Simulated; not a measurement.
# Tb2O4, PBE +U: a self-consistent calculation at fixed positions

Program: an electronic-structure code (development build), plane waves with its own PAW datasets. The cell is a known structure type with other elements put in, at an estimated volume. It was generated, and needn't be a real material.

## Input

Lengths are in Å, energies in eV and positions fractional. Keys for the starting density, mixing and convergence are left out.

```yaml
crystal:
  lattice:
    - [2.6006431, 2.6006431, 0.0]
    - [-2.6006431, 2.6006431, 0.0]
    - [0.0, 0.0, 5.20128621]
  atoms:
    - { symbol: Tb, position: [0.0, 0.0, 0.0], spin: 7.0 }
    - { symbol: Tb, position: [0.5, 0.5, 0.5], spin: 7.0 }
    - { symbol: O, position: [0.5, 0.0, 0.25] }
    - { symbol: O, position: [0.0, 0.5, 0.75] }
    - { symbol: O, position: [0.5, 0.0, 0.75] }
    - { symbol: O, position: [0.0, 0.5, 0.25] }
kpoints:
  mp_grid: { grid: [5, 5, 4], shift: [0.5, 0.5, 0.0] }
magnetization:
  spin_polarized: true
scf:
  occupations: { method: fermi_dirac, width: 0.0771 }
  lower_state_search: full
hamiltonian:
  pseudopotentials: { kind: paw }
  xc: pbe
  hubbard:
    projectors: all-electron-ortho-atomic
    sites: [{ species: Tb, l: f, u_eff: 4.35 }]
basis:
  ecutwfc: 420
```

## Result

- Free energy: -22162.6808 eV per cell, -3693.7801 eV per atom (its zero depends on the PAW datasets)
- Energy extrapolated to zero smearing: -22162.6726 eV per cell
- Valence electrons: 62
- k-points at the start of the run: 51 (the crystal's symmetry wasn't imposed)
- Spin: collinear
- Total spin moment of the cell: about 0.0 μB

Electrons near each atom are the smooth valence density's integral over a sphere (radii in Å: Tb 1.40, O 0.95). The spheres may overlap, only waves up to 11 Å⁻¹ are summed, and the values aren't ionic charges. The spin moments are the program's own, from other spheres that don't overlap.

| Atom | Electrons | Spin moment, μB |
|---|---|---|
| Tb 1 | 16.93 | -6.38 |
| Tb 2 | 16.93 | 6.38 |
| O 3 | 5.75 | 0.00 |
| O 4 | 5.75 | 0.00 |
| O 5 | 5.75 | 0.00 |
| O 6 | 5.75 | 0.00 |

Long-wave Fourier components of the smooth valence density, as its integral over the cell times exp(-iG·r), in electrons:

| h k l | d, Å | Re | Im |
|---|---|---|---|
| 0 1 1 | 3.003 | 22.8 | 0.00 |
| 0 1 -1 | 3.003 | 22.8 | 0.00 |
| 1 0 1 | 3.003 | 22.8 | 0.00 |
| 1 0 -1 | 3.003 | 22.8 | 0.00 |
| 0 0 2 | 2.601 | 3.72 | 0.00 |
| 1 1 0 | 2.601 | 3.73 | 0.00 |
| 1 -1 0 | 2.601 | 3.73 | 0.00 |
| 1 1 2 | 1.839 | 23.9 | 0.00 |
| 1 1 -2 | 1.839 | 23.9 | 0.00 |
| 1 -1 2 | 1.839 | 23.9 | 0.00 |
| 1 -1 -2 | 1.839 | 23.9 | 0.00 |
| 0 2 0 | 1.839 | 23.9 | 0.00 |
| 2 0 0 | 1.839 | 23.9 | 0.00 |
| 0 1 3 | 1.568 | 9.82 | 0.00 |

This state isn't known to be the ground state. An open f shell has many self-consistent states, and a run often ends in a higher one.
